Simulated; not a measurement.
# P2Tl2O8, a composed functional: a self-consistent calculation at fixed positions

Program: an electronic-structure code (development build), plane waves with its own PAW datasets. The cell is strained, with displaced atoms. It was generated, and needn't be a real material.

## Input

Lengths are in Å, energies in eV and positions fractional. Keys for the starting density, mixing and convergence are left out.

```yaml
crystal:
  lattice:
    - [2.79438, 4.092288, 0.027472]
    - [2.799009, -4.095406, -0.030017]
    - [0.003337, -0.05075, -7.294961]
  atoms:
    - { symbol: P, position: [0.373304, 0.638874, 0.764529] }
    - { symbol: P, position: [0.621649, 0.333348, 0.234969] }
    - { symbol: Tl, position: [0.005756, 0.004381, 0.011425] }
    - { symbol: Tl, position: [0.992439, 0.972126, 0.491687] }
    - { symbol: O, position: [0.684817, 0.766362, 0.747275] }
    - { symbol: O, position: [0.307162, 0.216308, 0.247519] }
    - { symbol: O, position: [0.754606, 0.664385, 0.2764] }
    - { symbol: O, position: [0.219591, 0.288388, 0.74213] }
    - { symbol: O, position: [0.274807, 0.742108, 0.927911] }
    - { symbol: O, position: [0.750454, 0.256219, 0.429636] }
    - { symbol: O, position: [0.746803, 0.219505, 0.070653] }
    - { symbol: O, position: [0.278328, 0.760175, 0.556544] }
kpoints:
  mp_grid: { grid: [4, 4, 3], shift: [0.5, 0.5, 0.5] }
magnetization:
  spin_polarized: false
scf:
  occupations: { method: fermi_dirac }
  lower_state_search: "off"
hamiltonian:
  pseudopotentials: { kind: paw }
  xc:
    exchange: { pbe: { weight: 1.0, kappa: 1.096, mu: 0.2217 } }
    correlation: pbe
basis:
  ecutwfc: 420
```

## Result

- Free energy: -28972.2968 eV per cell, -2414.3581 eV per atom (its zero depends on the PAW datasets)
- Energy extrapolated to zero smearing: -28972.2891 eV per cell
- Valence electrons: 84
- k-points at the start of the run: 24
- Spin: not polarised

Electrons near each atom are the smooth valence density's integral over a sphere (radii in Å: P 1.39, Tl 1.40, O 0.95). The spheres may overlap, only waves up to 11 Å⁻¹ are summed, and the values aren't ionic charges.

| Atom | Electrons |
|---|---|
| P 1 | 9.40 |
| P 2 | 9.47 |
| Tl 3 | 11.20 |
| Tl 4 | 11.21 |
| O 5 | 5.97 |
| O 6 | 5.98 |
| O 7 | 5.85 |
| O 8 | 5.75 |
| O 9 | 5.95 |
| O 10 | 5.74 |
| O 11 | 5.90 |
| O 12 | 5.68 |

Long-wave Fourier components of the smooth valence density, as its integral over the cell times exp(-iG·r), in electrons:

| h k l | d, Å | Re | Im |
|---|---|---|---|
| 0 0 1 | 7.294 | -0.89 | -1.68 |
| 0 1 0 | 4.621 | 14.0 | 0.69 |
| 1 0 0 | 4.616 | 10.0 | 0.20 |
| 1 -1 0 | 4.093 | 13.8 | 0.39 |
| 0 1 1 | 3.919 | -12.0 | -3.34 |
| 1 0 -1 | 3.913 | -12.6 | -0.24 |
| 0 1 -1 | 3.888 | 13.7 | -1.57 |
| 1 0 1 | 3.888 | 11.8 | -2.38 |
| 0 0 2 | 3.647 | 5.39 | 1.19 |
| 1 -1 -1 | 3.591 | 13.6 | 2.33 |
| 1 -1 1 | 3.549 | -14.6 | 2.70 |
| 0 1 2 | 2.875 | 14.0 | 0.06 |
| 1 0 -2 | 2.872 | 17.1 | 0.02 |
| 1 0 2 | 2.852 | 15.2 | -0.27 |

This state isn't known to be the ground state.
